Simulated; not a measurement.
# Nd4Mg2Sn2, PBE: a self-consistent calculation at fixed positions

Program: an electronic-structure code (development build), plane waves with its own PAW datasets. The cell is a known structure type with other elements put in, at an estimated volume. It was generated, and needn't be a real material.

## Input

Lengths are in Å, energies in eV and positions fractional. Keys for the starting density, mixing and convergence are left out.

```yaml
crystal:
  lattice:
    - [5.3606857, 0.0, 0.0]
    - [-2.68034285, 4.64249443, 0.0]
    - [0.0, 0.0, 10.71903637]
  atoms:
    - { symbol: Nd, position: [0.3333, 0.6667, 0.5797] }
    - { symbol: Nd, position: [0.6666, 0.3333, 0.0797] }
    - { symbol: Nd, position: [0.3333, 0.6667, 0.9203] }
    - { symbol: Nd, position: [0.6667, 0.3334, 0.4203] }
    - { symbol: Mg, position: [0.0, 0.0, 0.25] }
    - { symbol: Mg, position: [0.0, 0.0, 0.75] }
    - { symbol: Sn, position: [0.3333, 0.6667, 0.25] }
    - { symbol: Sn, position: [0.6666, 0.3333, 0.75] }
kpoints:
  mp_grid: { grid: [4, 4, 2], shift: [0.0, 0.0, 0.5] }
magnetization:
  spin_polarized: true
scf:
  occupations: { method: fermi_dirac }
hamiltonian:
  pseudopotentials: { kind: paw }
  xc: pbe
basis:
  ecutwfc: 420
```

## Result

- Free energy: -45222.2313 eV per cell, -5652.7789 eV per atom (its zero depends on the PAW datasets)
- Energy extrapolated to zero smearing: -45221.8932 eV per cell
- Valence electrons: 104
- k-points at the start of the run: 16
- Spin: collinear
- Total spin moment of the cell: about 16.8 μB

Electrons near each atom are the smooth valence density's integral over a sphere (radii in Å: Nd 1.40, Mg 1.40, Sn 1.40). The spheres may overlap, only waves up to 11 Å⁻¹ are summed, and the values aren't ionic charges. The spin moments are the program's own, from other spheres that don't overlap.

| Atom | Electrons | Spin moment, μB |
|---|---|---|
| Nd 1 | 11.57 | 3.82 |
| Nd 2 | 11.57 | 3.82 |
| Nd 3 | 11.57 | 3.82 |
| Nd 4 | 11.57 | 3.82 |
| Mg 5 | 8.80 | 0.04 |
| Mg 6 | 8.80 | 0.04 |
| Sn 7 | 12.25 | -0.04 |
| Sn 8 | 12.25 | -0.04 |

Long-wave Fourier components of the smooth valence density, as its integral over the cell times exp(-iG·r), in electrons:

| h k l | d, Å | Re | Im |
|---|---|---|---|
| 0 0 2 | 5.359 | -17.6 | 0.00 |
| 0 1 0 | 4.643 | -13.7 | 0.00 |
| 1 0 0 | 4.643 | -13.8 | -0.01 |
| 1 -1 0 | 4.643 | -13.8 | -0.01 |
| 0 1 1 | 4.260 | 2.79 | 0.00 |
| 0 1 -1 | 4.260 | -2.78 | 0.00 |
| 1 0 1 | 4.260 | -2.78 | -0.01 |
| 1 0 -1 | 4.260 | 2.78 | 0.00 |
| 1 -1 1 | 4.260 | 2.78 | 0.00 |
| 1 -1 -1 | 4.260 | -2.78 | 0.00 |
| 0 1 2 | 3.509 | -14.1 | 0.00 |
| 0 1 -2 | 3.509 | -14.1 | 0.00 |
| 1 0 2 | 3.509 | -14.1 | 0.01 |
| 1 0 -2 | 3.509 | -14.1 | 0.00 |

This state isn't known to be the ground state. An open f shell has many self-consistent states, and a run often ends in a higher one.
